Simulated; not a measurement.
# Rb2I6Pt, PBE: a self-consistent calculation at fixed positions

Program: an electronic-structure code (development build), plane waves with its own PAW datasets. The cell is strained, with displaced atoms. It was generated, and needn't be a real material.

## Input

Lengths are in Å, energies in eV and positions fractional. Keys for the starting density, mixing and convergence are left out.

```yaml
crystal:
  lattice:
    - [-0.150792, 5.609365, 5.529425]
    - [5.677438, -0.12354, 5.502173]
    - [5.597589, 5.502265, -0.043691]
  atoms:
    - { symbol: Rb, position: [0.259486, 0.237302, 0.234088] }
    - { symbol: Rb, position: [0.775322, 0.729154, 0.758297] }
    - { symbol: I, position: [0.241044, 0.243475, 0.774127] }
    - { symbol: I, position: [0.751364, 0.758751, 0.229714] }
    - { symbol: I, position: [0.735919, 0.257357, 0.233196] }
    - { symbol: I, position: [0.22646, 0.767345, 0.757206] }
    - { symbol: I, position: [0.234398, 0.773713, 0.248684] }
    - { symbol: I, position: [0.759577, 0.248728, 0.757245] }
    - { symbol: Pt, position: [0.984628, 0.024711, 0.988607] }
kpoints:
  mp_grid: { grid: [3, 3, 3], shift: [0.0, 0.0, 0.5] }
magnetization:
  spin_polarized: false
scf:
  occupations: { method: fermi_dirac }
  lower_state_search: "off"
hamiltonian:
  pseudopotentials: { kind: paw }
  xc: pbe
basis:
  ecutwfc: 420
```

## Result

- Free energy: -64141.8676 eV per cell, -7126.8742 eV per atom (its zero depends on the PAW datasets)
- Energy extrapolated to zero smearing: -64141.8506 eV per cell
- Valence electrons: 138
- k-points at the start of the run: 14
- Spin: not polarised

Electrons near each atom are the smooth valence density's integral over a sphere (radii in Å: Rb 1.40, I 1.40, Pt 1.40). The spheres may overlap, only waves up to 11 Å⁻¹ are summed, and the values aren't ionic charges.

| Atom | Electrons |
|---|---|
| Rb 1 | 7.44 |
| Rb 2 | 7.44 |
| I 3 | 15.10 |
| I 4 | 15.07 |
| I 5 | 15.08 |
| I 6 | 15.07 |
| I 7 | 15.06 |
| I 8 | 15.13 |
| Pt 9 | 16.91 |

Long-wave Fourier components of the smooth valence density, as the integral over the cell of the density times exp(-iG·r), in electrons:

| h k l | d, Å | Re | Im |
|---|---|---|---|
| 1 0 0 | 6.598 | 20.9 | 1.61 |
| 0 1 0 | 6.556 | 20.2 | -2.70 |
| 0 0 1 | 6.437 | 24.2 | 1.13 |
| 1 1 1 | 6.370 | 15.8 | 0.26 |
| 0 1 1 | 5.709 | 30.4 | -4.84 |
| 1 0 1 | 5.614 | 29.8 | 8.32 |
| 1 1 0 | 5.537 | 30.1 | -1.64 |
| 1 -1 0 | 4.087 | -0.42 | -5.41 |
| 1 0 -1 | 4.000 | -0.20 | -3.28 |
| 1 2 1 | 3.950 | -1.10 | -3.71 |
| 0 1 -1 | 3.949 | -0.70 | -3.56 |
| 2 1 1 | 3.936 | -1.26 | 5.61 |
| 1 1 2 | 3.924 | -0.90 | 1.15 |
| 1 -1 -1 | 3.478 | 14.7 | 2.09 |

This state isn't known to be the ground state.
